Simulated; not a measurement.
# Cl4Se4C2, r2SCAN0: a self-consistent calculation at fixed positions

Program: an electronic-structure code (development build), plane waves with its own PAW datasets. The cell is a crystal's, with a point defect. It was generated, and needn't be a real material.

## Input

Lengths are in Å, energies in eV and positions fractional. Keys for the starting density, mixing and convergence are left out.

```yaml
crystal:
  lattice:
    - [6.123583, 0.127112, 0.017602]
    - [-2.943171, 5.389024, -0.118175]
    - [-2.495352, 1.526942, 6.256607]
  atoms:
    - { symbol: Cl, position: [0.574503, 0.355297, 0.191619] }
    - { symbol: Cl, position: [0.458062, 0.661999, 0.782726] }
    - { symbol: Se, position: [0.889596, 0.069842, 0.696371] }
    - { symbol: Se, position: [0.105118, 0.907913, 0.366727] }
    - { symbol: Cl, position: [0.211262, 0.555636, 0.222585] }
    - { symbol: Cl, position: [0.855838, 0.525449, 0.785654] }
    - { symbol: C, position: [0.241668, 0.048864, 0.871496] }
    - { symbol: Se, position: [0.708505, 0.932955, 0.154663] }
    - { symbol: C, position: [0.136947, 0.262287, 0.9944] }
    - { symbol: Se, position: [0.894523, 0.745558, 0.01017] }
kpoints:
  mp_grid: { grid: [2, 2, 2], shift: [0, 0, 0] }
magnetization:
  spin_polarized: false
scf:
  occupations: { method: fermi_dirac }
hamiltonian:
  pseudopotentials: { kind: paw }
  xc: r2scan0
basis:
  ecutwfc: 500
```

## Result

The hybrid ran on the mesh above. Its free energy and density were then corrected to a 4×4×3 mesh, by adding the change that an r2SCAN run showed between the two meshes.

- Free energy: -26730.8724 eV per cell, -2673.0872 eV per atom (its zero depends on the PAW datasets)
- Valence electrons: 100
- k-points at the start of the run: 8
- Spin: not polarised

Electrons near each atom are the smooth valence density's integral over a sphere (radii in Å: Cl 1.28, Se 1.40, C 1.06). The spheres may overlap, only waves up to 11 Å⁻¹ are summed, and the values aren't ionic charges.

| Atom | Electrons |
|---|---|
| Cl 1 | 6.20 |
| Cl 2 | 6.21 |
| Se 3 | 14.94 |
| Se 4 | 14.78 |
| Cl 5 | 6.20 |
| Cl 6 | 6.26 |
| C 7 | 3.14 |
| Se 8 | 14.77 |
| C 9 | 2.97 |
| Se 10 | 15.14 |

Long-wave Fourier components of the smooth valence density, as its integral over the cell times exp(-iG·r), in electrons:

| h k l | d, Å | Re | Im |
|---|---|---|---|
| 0 0 1 | 6.294 | 19.5 | -7.17 |
| 0 1 0 | 5.311 | 21.7 | 20.0 |
| 1 0 0 | 5.287 | 25.3 | 16.4 |
| 1 -1 -1 | 4.898 | 16.3 | -1.31 |
| 1 -1 0 | 4.777 | 20.2 | 0.84 |
| 1 0 -1 | 4.609 | 4.46 | 8.81 |
| 0 1 1 | 4.600 | 2.64 | 4.82 |
| 0 1 -1 | 3.672 | -15.0 | 13.1 |
| 1 0 1 | 3.653 | -6.83 | 17.8 |
| 1 -1 -2 | 3.333 | -21.5 | -17.7 |
| 1 -1 1 | 3.220 | -2.83 | 1.64 |
| 1 1 0 | 3.184 | 9.50 | 15.8 |
| 0 0 2 | 3.147 | -14.0 | -5.85 |
| 1 -2 -1 | 3.054 | 7.86 | 6.31 |

This state isn't known to be the ground state.
